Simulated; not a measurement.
# Tl6Yb2, PBE +U: a self-consistent calculation at fixed positions

Program: an electronic-structure code (development build), plane waves with its own PAW datasets. The cell matches entry 1527560 of the Crystallography Open Database, at 0.972 times its volume per atom.

## Input

Lengths are in Å, energies in eV and positions fractional. Keys for the starting density, mixing and convergence are left out.

```yaml
crystal:
  lattice:
    - [4.56893053, 0.0, 4.56893053]
    - [0.0, 4.56893053, 0.0]
    - [4.56893053, 0.0, -4.56893053]
  atoms:
    - { symbol: Tl, position: [0.25, 0.5, 0.75] }
    - { symbol: Tl, position: [0.75, 0.5, 0.25] }
    - { symbol: Tl, position: [0.0, 0.0, 0.5] }
    - { symbol: Tl, position: [0.5, 0.0, 0.0] }
    - { symbol: Tl, position: [0.25, 0.5, 0.25] }
    - { symbol: Tl, position: [0.75, 0.5, 0.75] }
    - { symbol: Yb, position: [0.0, 0.0, 0.0] }
    - { symbol: Yb, position: [0.5, 0.0, 0.5] }
kpoints:
  mp_grid: { grid: [3, 4, 3], shift: [0.0, 0.5, 0.0] }
magnetization:
  spin_polarized: true
scf:
  occupations: { method: fermi_dirac }
hamiltonian:
  pseudopotentials: { kind: paw }
  xc: pbe
  hubbard:
    projectors: atomic
    sites: [{ species: Yb, l: f, u: 6.14, j: 0.91 }]
basis:
  ecutwfc: 420
```

## Result

- Free energy: -96254.9761 eV per cell, -12031.8720 eV per atom (its zero depends on the PAW datasets)
- Energy extrapolated to zero smearing: -96254.9030 eV per cell
- Valence electrons: 126
- k-points at the start of the run: 18 (the crystal's symmetry wasn't imposed)
- Spin: collinear, with every site's spin moment under 0.01 μB

Electrons near each atom are the smooth valence density's integral over a sphere (radii in Å: Tl 1.40, Yb 1.40). The spheres may overlap, only waves up to 11 Å⁻¹ are summed, and the values aren't ionic charges.

| Atom | Electrons |
|---|---|
| Tl 1 | 11.41 |
| Tl 2 | 11.41 |
| Tl 3 | 11.40 |
| Tl 4 | 11.40 |
| Tl 5 | 11.41 |
| Tl 6 | 11.41 |
| Yb 7 | 22.18 |
| Yb 8 | 22.18 |

Long-wave Fourier components of the smooth valence density, as its integral over the cell times exp(-iG·r), in electrons:

| h k l | d, Å | Re | Im |
|---|---|---|---|
| 0 1 0 | 4.569 | 20.5 | 0.00 |
| 1 0 1 | 4.569 | 20.6 | 0.00 |
| 1 0 -1 | 4.569 | 20.6 | 0.00 |
| 0 0 2 | 3.231 | 19.4 | 0.00 |
| 1 1 1 | 3.231 | 19.4 | 0.00 |
| 1 1 -1 | 3.231 | 19.4 | 0.00 |
| 1 -1 1 | 3.231 | 19.4 | 0.00 |
| 1 -1 -1 | 3.231 | 19.4 | 0.00 |
| 2 0 0 | 3.231 | 19.4 | 0.00 |
| 0 1 2 | 2.638 | 65.8 | 0.00 |
| 0 1 -2 | 2.638 | 65.8 | 0.00 |
| 2 1 0 | 2.638 | 65.8 | 0.00 |
| 2 -1 0 | 2.638 | 65.8 | 0.00 |
| 0 2 0 | 2.284 | 55.9 | 0.00 |

This state isn't known to be the ground state.
